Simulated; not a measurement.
# GdAu2, PBE: a self-consistent calculation at fixed positions

Program: an electronic-structure code (development build), plane waves with its own PAW datasets. The cell is a known structure type with other elements put in, at an estimated volume. It was generated, and needn't be a real material.

## Input

Lengths are in Å, energies in eV and positions fractional. Keys for the starting density, mixing and convergence are left out.

```yaml
crystal:
  lattice:
    - [2.330778, 4.037025, 0.0]
    - [-2.330778, 4.037025, 0.0]
    - [0.0, 0.0, 3.345699]
  atoms:
    - { symbol: Gd, position: [0.0, 0.0, 0.0] }
    - { symbol: Au, position: [0.3333, 0.3334, 0.5] }
    - { symbol: Au, position: [0.6666, 0.6667, 0.5] }
kpoints:
  mp_grid: { grid: [5, 5, 5], shift: [0.0, 0.0, 0.0] }
magnetization:
  spin_polarized: false
scf:
  occupations: { method: methfessel_paxton, width: 0.0939 }
  lower_state_search: "off"
hamiltonian:
  pseudopotentials: { kind: paw }
  xc: pbe
basis:
  ecutwfc: 420
```

## Result

- Free energy: -35625.6488 eV per cell, -11875.2163 eV per atom (its zero depends on the PAW datasets)
- Energy extrapolated to zero smearing: -35625.6465 eV per cell
- Valence electrons: 56
- k-points at the start of the run: 27
- Spin: not polarised

Electrons near each atom are the smooth valence density's integral over a sphere (radii in Å: Gd 1.40, Au 1.40). The spheres may overlap, only waves up to 11 Å⁻¹ are summed, and the values aren't ionic charges.

| Atom | Electrons |
|---|---|
| Gd 1 | 15.86 |
| Au 2 | 17.97 |
| Au 3 | 17.97 |

Long-wave Fourier components of the smooth valence density, as the integral over the cell of the density times exp(-iG·r), in electrons:

| h k l | d, Å | Re | Im |
|---|---|---|---|
| 0 1 0 | 4.037 | -1.46 | 0.00 |
| 1 0 0 | 4.037 | -1.46 | 0.00 |
| 1 1 0 | 4.037 | -1.45 | 0.00 |
| 0 0 1 | 3.346 | -14.1 | 0.00 |
| 0 1 1 | 2.576 | 19.1 | 0.00 |
| 0 1 -1 | 2.576 | 19.1 | 0.00 |
| 1 0 1 | 2.576 | 19.1 | 0.00 |
| 1 0 -1 | 2.576 | 19.1 | 0.00 |
| 1 1 1 | 2.576 | 19.1 | 0.00 |
| 1 1 -1 | 2.576 | 19.1 | 0.00 |
| 1 -1 0 | 2.331 | 25.9 | 0.01 |
| 1 2 0 | 2.331 | 25.9 | -0.01 |
| 2 1 0 | 2.331 | 25.9 | 0.01 |
| 0 2 0 | 2.018 | -0.48 | 0.00 |

A later search on this cell and these settings reached a state 21 meV per atom lower, so the state above isn't the ground state. Spin polarisation was switched off, and a magnetic state may lie much lower.
